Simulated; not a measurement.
# CsNbO3, r2SCAN: a self-consistent calculation at fixed positions

Program: an electronic-structure code (development build), plane waves with its own PAW datasets. The cell is a slab in vacuum. It was generated, and needn't be a real material.

## Input

Lengths are in Å, energies in eV and positions fractional. Keys for the starting density, mixing and convergence are left out.

```yaml
crystal:
  lattice:
    - [4.188349, 0.0, 0.0]
    - [0.111729, -4.546642, 0.0]
    - [0.0, 0.0, 19.1151281]
  atoms:
    - { symbol: Cs, position: [0.98979, 0.01418, 0.44467398] }
    - { symbol: Nb, position: [0.50247, 0.505658, 0.55291543] }
    - { symbol: O, position: [0.490043, 0.91943, 0.55532603] }
    - { symbol: O, position: [0.524181, 0.471937, 0.44472061] }
    - { symbol: O, position: [0.002951, 0.46437, 0.55467872] }
kpoints:
  mp_grid: { grid: [4, 4, 1], shift: [0.5, 0.0, 0.0] }
magnetization:
  spin_polarized: true
scf:
  occupations: { method: fermi_dirac }
hamiltonian:
  pseudopotentials: { kind: paw }
  xc: r2scan
efield:
  axis: 3
  dipole_correction: true
basis:
  ecutwfc: 500
```

## Result

- Free energy: -11957.7333 eV per cell, -2391.5467 eV per atom (its zero depends on the PAW datasets)
- Energy extrapolated to zero smearing: -11957.7333 eV per cell
- Valence electrons: 40
- k-points at the start of the run: 8
- Spin: collinear, with every site's spin moment under 0.01 μB

Electrons near each atom are the smooth valence density's integral over a sphere (radii in Å: Cs 1.40, Nb 1.40, O 0.95). The spheres may overlap, only waves up to 11 Å⁻¹ are summed, and the values aren't ionic charges.

| Atom | Electrons |
|---|---|
| Cs 1 | 6.73 |
| Nb 2 | 11.35 |
| O 3 | 5.64 |
| O 4 | 5.52 |
| O 5 | 5.65 |

Long-wave Fourier components of the smooth valence density, as its integral over the cell times exp(-iG·r), in electrons:

| h k l | d, Å | Re | Im |
|---|---|---|---|
| 0 0 1 | 19.115 | -37.1 | 3.17 |
| 0 0 2 | 9.558 | 29.2 | -5.94 |
| 0 0 3 | 6.372 | -18.1 | 7.93 |
| 0 0 4 | 4.779 | 6.35 | -8.92 |
| 0 1 0 | 4.547 | -9.63 | 0.43 |
| 0 1 1 | 4.423 | 7.96 | -3.34 |
| 0 1 -1 | 4.423 | 10.2 | 2.53 |
| 1 0 0 | 4.187 | -8.80 | 0.81 |
| 0 1 2 | 4.106 | -5.47 | 5.52 |
| 0 1 -2 | 4.106 | -9.53 | -4.90 |
| 1 0 1 | 4.090 | 8.78 | -3.28 |
| 1 0 -1 | 4.090 | 7.82 | 1.77 |
| 1 0 2 | 3.835 | -7.72 | 5.06 |
| 1 0 -2 | 3.835 | -5.98 | -3.87 |

This state isn't known to be the ground state.
